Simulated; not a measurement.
# Sr2Au2Bi2, a composed functional: a self-consistent calculation at fixed positions

Program: an electronic-structure code (development build), plane waves with its own PAW datasets. The cell is strained, with displaced atoms. It was generated, and needn't be a real material.

## Input

Lengths are in Å, energies in eV and positions fractional. Keys for the starting density, mixing and convergence are left out.

```yaml
crystal:
  lattice:
    - [2.396538, 4.228958, -0.021271]
    - [-2.539437, 4.311461, -0.055676]
    - [0.06226, -0.080392, 8.977506]
  atoms:
    - { symbol: Sr, position: [0.349557, 0.331006, 0.246385] }
    - { symbol: Sr, position: [0.683353, 0.657528, 0.749582] }
    - { symbol: Au, position: [0.974984, 0.000626, 0.014693] }
    - { symbol: Au, position: [0.997951, 0.017558, 0.495482] }
    - { symbol: Bi, position: [0.352094, 0.329153, 0.759427] }
    - { symbol: Bi, position: [0.634083, 0.69249, 0.259535] }
kpoints:
  mp_grid: { grid: [4, 4, 2], shift: [0.5, 0.0, 0.5] }
magnetization:
  spin_polarized: false
scf:
  occupations: { method: cold, width: 0.2185 }
  lower_state_search: "off"
hamiltonian:
  pseudopotentials: { kind: paw }
  xc:
    exchange: { pbe: { weight: 1.0, kappa: 1.28, mu: 0.2606 } }
    correlation: lyp
basis:
  ecutwfc: 420
```

## Result

- Free energy: -58509.4855 eV per cell, -9751.5809 eV per atom (its zero depends on the PAW datasets)
- Energy extrapolated to zero smearing: -58509.5021 eV per cell
- Valence electrons: 88
- k-points at the start of the run: 16
- Spin: not polarised

Electrons near each atom are the smooth valence density's integral over a sphere (radii in Å: Sr 1.40, Au 1.40, Bi 1.40). The spheres may overlap, only waves up to 11 Å⁻¹ are summed, and the values aren't ionic charges.

| Atom | Electrons |
|---|---|
| Sr 1 | 8.24 |
| Sr 2 | 8.22 |
| Au 3 | 17.69 |
| Au 4 | 17.68 |
| Bi 5 | 13.04 |
| Bi 6 | 13.03 |

Long-wave Fourier components of the smooth valence density, as the integral over the cell of the density times exp(-iG·r), in electrons:

| h k l | d, Å | Re | Im |
|---|---|---|---|
| 0 0 1 | 8.976 | 0.10 | -2.15 |
| 0 0 2 | 4.488 | -5.27 | 0.35 |
| 0 1 0 | 4.334 | 14.3 | -1.38 |
| 1 1 0 | 4.268 | 14.0 | 1.50 |
| 1 0 0 | 4.211 | 9.73 | 2.58 |
| 0 1 -1 | 3.935 | -8.06 | 3.64 |
| 1 1 -1 | 3.881 | 7.19 | 6.70 |
| 0 1 1 | 3.872 | 7.80 | -3.02 |
| 1 1 1 | 3.828 | -7.49 | 2.75 |
| 1 0 1 | 3.817 | 5.13 | 1.03 |
| 1 0 -1 | 3.808 | -5.63 | 0.93 |
| 0 1 -2 | 3.151 | 36.4 | 0.56 |
| 1 1 -2 | 3.120 | 35.2 | 2.47 |
| 0 1 2 | 3.086 | 35.3 | -3.86 |

This state isn't known to be the ground state.
